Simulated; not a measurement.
# Ti2N2Br2, BLYP with spin-orbit coupling: a self-consistent calculation at fixed positions

Program: an electronic-structure code (development build), plane waves with its own PAW datasets. The cell is strained, with displaced atoms. It was generated, and needn't be a real material.

## Input

Lengths are in Å, energies in eV and positions fractional. Keys for the starting density, mixing and convergence are left out.

```yaml
crystal:
  lattice:
    - [3.889811, -0.021151, 0.014901]
    - [-0.018038, 3.238656, -0.048074]
    - [0.031616, -0.119604, 8.243594]
  atoms:
    - { symbol: Ti, position: [0.998054, 0.502822, 0.075239] }
    - { symbol: Ti, position: [0.492424, 0.988833, 0.918895] }
    - { symbol: "N", position: [0.983924, 0.003425, 0.950886] }
    - { symbol: "N", position: [0.50995, 0.500721, 0.048331] }
    - { symbol: Br, position: [0.995473, 0.99635, 0.330738] }
    - { symbol: Br, position: [0.499067, 0.518328, 0.668591] }
kpoints:
  mp_grid: { grid: [5, 6, 3], shift: [0.0, 0.5, 0.0] }
magnetization:
  noncollinear: true
  spin_orbit: true
scf:
  occupations: { method: fermi_dirac }
hamiltonian:
  pseudopotentials: { kind: paw_fr }
  xc: blyp
basis:
  ecutwfc: 420
```

## Result

- Free energy: -11380.8342 eV per cell, -1896.8057 eV per atom (its zero depends on the PAW datasets)
- Energy extrapolated to zero smearing: -11380.8324 eV per cell
- Valence electrons: 48
- k-points at the start of the run: 45
- Spin: spinor wavefunctions, with every site's spin moment under 0.01 μB

Electrons near each atom are the smooth valence density's integral over a sphere (radii in Å: Ti 1.40, N 1.02, Br 1.40). The spheres may overlap, only waves up to 11 Å⁻¹ are summed, and the values aren't ionic charges.

| Atom | Electrons |
|---|---|
| Ti 1 | 11.98 |
| Ti 2 | 11.91 |
| N 3 | 5.16 |
| N 4 | 5.13 |
| Br 5 | 6.10 |
| Br 6 | 6.12 |

Long-wave Fourier components of the smooth valence density, as the integral over the cell of the density times exp(-iG·r), in electrons:

| h k l | d, Å | Re | Im |
|---|---|---|---|
| 0 0 1 | 8.241 | 22.4 | 0.35 |
| 0 0 2 | 4.120 | 11.9 | 0.39 |
| 1 0 0 | 3.890 | 0.00 | 0.46 |
| 1 0 1 | 3.528 | 0.44 | -11.4 |
| 1 0 -1 | 3.507 | -0.15 | 11.9 |
| 0 1 0 | 3.237 | 0.01 | 1.09 |
| 0 1 -1 | 3.044 | 0.26 | -3.50 |
| 0 1 1 | 2.984 | -0.54 | 4.16 |
| 1 0 2 | 2.839 | 0.59 | -3.14 |
| 1 0 -2 | 2.818 | 0.19 | 3.73 |
| 0 0 3 | 2.747 | 10.2 | 0.13 |
| 0 1 -2 | 2.583 | -0.35 | -17.5 |
| 0 1 2 | 2.510 | -0.51 | 17.0 |
| 1 -1 0 | 2.502 | -2.69 | 0.39 |

This state isn't known to be the ground state.
